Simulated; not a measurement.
# BiKS2, a composed functional: a self-consistent calculation at fixed positions

Program: an electronic-structure code (development build), plane waves with its own PAW datasets. The cell is a known structure type with other elements put in, at an estimated volume. It was generated, and needn't be a real material.

## Input

Lengths are in Å, energies in eV and positions fractional. Keys for the starting density, mixing and convergence are left out.

```yaml
crystal:
  lattice:
    - [4.141367, 0.0, 0.0]
    - [-2.070683, 3.586533, 0.0]
    - [-2.070683, 1.195508, 7.454833]
  atoms:
    - { symbol: Bi, position: [0.5, 0.5, 0.5] }
    - { symbol: K, position: [0.0, 0.0, 0.0] }
    - { symbol: S, position: [0.23852, 0.76148, 0.71556] }
    - { symbol: S, position: [0.76148, 0.23852, 0.28444] }
kpoints:
  mp_grid: { grid: [3, 3, 2], shift: [0, 0, 0] }
magnetization:
  spin_polarized: false
scf:
  occupations: { method: fermi_dirac, width: 0.0175 }
hamiltonian:
  pseudopotentials: { kind: paw }
  xc:
    exchange: pbe
    correlation: pbe
    exx: { coeff: 0.447, omega: 0.214 }
basis:
  ecutwfc: 420
```

## Result

The hybrid ran on the mesh above. Its free energy and density were then corrected to a 5×5×3 mesh, by adding the change that a PBE run showed between the two meshes.

- Free energy: -15751.8250 eV per cell, -3937.9563 eV per atom (its zero depends on the PAW datasets)
- Valence electrons: 36
- k-points at the start of the run: 8
- Spin: not polarised

Electrons near each atom are the smooth valence density's integral over a sphere (radii in Å: Bi 1.40, K 1.40, S 1.32). The spheres may overlap, only waves up to 11 Å⁻¹ are summed, and the values aren't ionic charges.

| Atom | Electrons |
|---|---|
| Bi 1 | 12.49 |
| K 2 | 7.84 |
| S 3 | 5.28 |
| S 4 | 5.28 |

Long-wave Fourier components of the smooth valence density, as the integral over the cell of the density times exp(-iG·r), in electrons:

| h k l | d, Å | Re | Im |
|---|---|---|---|
| 0 0 1 | 7.455 | -7.51 | 0.00 |
| 0 0 2 | 3.727 | 8.79 | 0.00 |
| 0 1 0 | 3.541 | -2.81 | 0.00 |
| 1 0 0 | 3.541 | -2.81 | 0.00 |
| 1 -1 -1 | 3.541 | -2.81 | 0.00 |
| 0 1 1 | 3.415 | 7.99 | 0.00 |
| 1 0 -1 | 3.415 | 7.99 | 0.00 |
| 1 -1 0 | 3.415 | 7.99 | 0.00 |
| 0 1 -1 | 3.019 | 18.1 | 0.00 |
| 1 0 1 | 3.019 | 18.1 | 0.00 |
| 1 -1 -2 | 3.019 | 18.1 | 0.00 |
| 0 1 2 | 2.798 | -0.90 | 0.00 |
| 1 0 -2 | 2.798 | -0.90 | 0.00 |
| 1 -1 1 | 2.798 | -0.90 | 0.00 |

This state isn't known to be the ground state.
